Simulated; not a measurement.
# Nb2Al2O8, PBE: a self-consistent calculation at fixed positions

Program: an electronic-structure code (development build), plane waves with its own PAW datasets. The cell is a known structure type with other elements put in, then strained and with its atoms displaced. It was generated, and needn't be a real material.

## Input

Lengths are in Å, energies in eV and positions fractional. Keys for the starting density, mixing and convergence are left out.

```yaml
crystal:
  lattice:
    - [-0.032939, 3.693903, -0.010942]
    - [6.129882, -1.899879, 0.055868]
    - [1.928851, 0.000658, -6.266729]
  atoms:
    - { symbol: Nb, position: [0.090227, 0.201571, 0.759157] }
    - { symbol: Nb, position: [0.893084, 0.784643, 0.243414] }
    - { symbol: Al, position: [0.204397, 0.404795, 0.189183] }
    - { symbol: Al, position: [0.798158, 0.604503, 0.808786] }
    - { symbol: O, position: [0.166403, 0.282181, 0.472084] }
    - { symbol: O, position: [0.848408, 0.726878, 0.524086] }
    - { symbol: O, position: [0.288315, 0.529901, 0.853562] }
    - { symbol: O, position: [0.727342, 0.458949, 0.146512] }
    - { symbol: O, position: [0.055743, 0.111085, 0.130183] }
    - { symbol: O, position: [0.948027, 0.875701, 0.866315] }
    - { symbol: O, position: [0.638763, 0.293383, 0.80626] }
    - { symbol: O, position: [0.381684, 0.706248, 0.211726] }
kpoints:
  mp_grid: { grid: [5, 3, 3], shift: [0.5, 0.0, 0.5] }
magnetization:
  spin_polarized: false
scf:
  occupations: { method: methfessel_paxton, width: 0.0449 }
  lower_state_search: "off"
hamiltonian:
  pseudopotentials: { kind: paw }
  xc: pbe
basis:
  ecutwfc: 420
```

## Result

- Free energy: -14732.3989 eV per cell, -1227.6999 eV per atom (its zero depends on the PAW datasets)
- Energy extrapolated to zero smearing: -14732.3989 eV per cell
- Valence electrons: 80
- k-points at the start of the run: 23
- Spin: not polarised

Electrons near each atom are the smooth valence density's integral over a sphere (radii in Å: Nb 1.40, Al 1.40, O 0.95). The spheres may overlap, only waves up to 11 Å⁻¹ are summed, and the values aren't ionic charges.

| Atom | Electrons |
|---|---|
| Nb 1 | 12.08 |
| Nb 2 | 12.39 |
| Al 3 | 3.83 |
| Al 4 | 4.05 |
| O 5 | 5.82 |
| O 6 | 5.85 |
| O 7 | 5.82 |
| O 8 | 5.82 |
| O 9 | 5.76 |
| O 10 | 5.81 |
| O 11 | 5.85 |
| O 12 | 5.92 |

Long-wave Fourier components of the smooth valence density, as the integral over the cell of the density times exp(-iG·r), in electrons:

| h k l | d, Å | Re | Im |
|---|---|---|---|
| 0 0 1 | 6.282 | 9.18 | -0.26 |
| 0 1 0 | 5.857 | -5.26 | 0.32 |
| 0 1 1 | 5.069 | 17.3 | -0.12 |
| 0 1 -1 | 3.778 | -15.8 | -1.34 |
| 1 -1 0 | 3.541 | 23.5 | -0.16 |
| 1 0 0 | 3.504 | 18.8 | 0.85 |
| 1 -1 -1 | 3.198 | 2.16 | -0.35 |
| 1 0 1 | 3.186 | 3.25 | 1.32 |
| 0 1 2 | 3.172 | 0.02 | -1.30 |
| 0 0 2 | 3.141 | -16.6 | 1.29 |
| 0 2 1 | 3.004 | 11.0 | 0.36 |
| 1 -1 1 | 2.983 | -5.76 | -0.41 |
| 1 0 -1 | 2.948 | -5.67 | -0.04 |
| 0 2 0 | 2.929 | -18.0 | 0.10 |

This state isn't known to be the ground state.
